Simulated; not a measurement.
# Ag2Ba2Te6Y2, PBE: a self-consistent calculation at fixed positions

Program: an electronic-structure code (development build), plane waves with its own PAW datasets. The cell is a known structure type with other elements put in, then strained and with its atoms displaced. It was generated, and needn't be a real material.

## Input

Lengths are in Å, energies in eV and positions fractional. Keys for the starting density, mixing and convergence are left out.

```yaml
crystal:
  lattice:
    - [4.493462, -0.088375, 0.060829]
    - [2.394384, -7.223224, 0.097794]
    - [-0.156004, 0.103429, -11.065873]
  atoms:
    - { symbol: Ag, position: [0.45796, 0.054704, 0.755746] }
    - { symbol: Ag, position: [0.53944, 0.955125, 0.242181] }
    - { symbol: Ba, position: [0.811776, 0.505771, 0.734807] }
    - { symbol: Ba, position: [0.190616, 0.537874, 0.262094] }
    - { symbol: Te, position: [0.374619, 0.276659, 0.922921] }
    - { symbol: Te, position: [0.644113, 0.729723, 0.459015] }
    - { symbol: Te, position: [0.62622, 0.726285, 0.05188] }
    - { symbol: Te, position: [0.33193, 0.277947, 0.557901] }
    - { symbol: "Y", position: [0.000525, 0.998526, 0.989099] }
    - { symbol: "Y", position: [0.01856, 0.997705, 0.512637] }
    - { symbol: Te, position: [0.062126, 0.873648, 0.75421] }
    - { symbol: Te, position: [0.931845, 0.13238, 0.238549] }
kpoints:
  mp_grid: { grid: [4, 3, 2], shift: [0.0, 0.0, 0.0] }
magnetization:
  spin_polarized: false
scf:
  occupations: { method: fermi_dirac }
  lower_state_search: "off"
hamiltonian:
  pseudopotentials: { kind: paw }
  xc: pbe
basis:
  ecutwfc: 420
```

## Result

- Free energy: -76669.7658 eV per cell, -6389.1471 eV per atom (its zero depends on the PAW datasets)
- Energy extrapolated to zero smearing: -76669.7585 eV per cell
- Valence electrons: 176
- k-points at the start of the run: 14
- Spin: not polarised

Electrons near each atom are the smooth valence density's integral over a sphere (radii in Å: Ag 1.40, Ba 1.40, Te 1.40, Y 1.40). The spheres may overlap, only waves up to 11 Å⁻¹ are summed, and the values aren't ionic charges.

| Atom | Electrons |
|---|---|
| Ag 1 | 18.44 |
| Ag 2 | 18.27 |
| Ba 3 | 7.40 |
| Ba 4 | 7.35 |
| Te 5 | 14.35 |
| Te 6 | 14.27 |
| Te 7 | 14.27 |
| Te 8 | 14.28 |
| Y 9 | 8.94 |
| Y 10 | 8.89 |
| Te 11 | 14.47 |
| Te 12 | 14.35 |

Long-wave Fourier components of the smooth valence density, as its integral over the cell times exp(-iG·r), in electrons:

| h k l | d, Å | Re | Im |
|---|---|---|---|
| 0 0 1 | 11.061 | 0.50 | 5.31 |
| 0 1 0 | 7.174 | 47.2 | 1.09 |
| 0 1 -1 | 6.069 | -7.41 | -0.60 |
| 0 1 1 | 5.970 | 14.4 | -0.02 |
| 0 0 2 | 5.531 | -16.6 | -1.50 |
| 0 1 -2 | 4.419 | -28.2 | 5.13 |
| 0 1 2 | 4.343 | -23.8 | 3.15 |
| 1 1 0 | 4.334 | -29.3 | -0.36 |
| 1 0 0 | 4.237 | -19.4 | -1.65 |
| 1 1 -1 | 4.079 | 17.1 | 3.73 |
| 1 1 1 | 3.993 | -9.39 | -1.08 |
| 1 0 -1 | 3.983 | -23.0 | 2.18 |
| 1 0 1 | 3.930 | 16.6 | 2.07 |
| 0 0 3 | 3.687 | -9.98 | 6.54 |

This state isn't known to be the ground state.
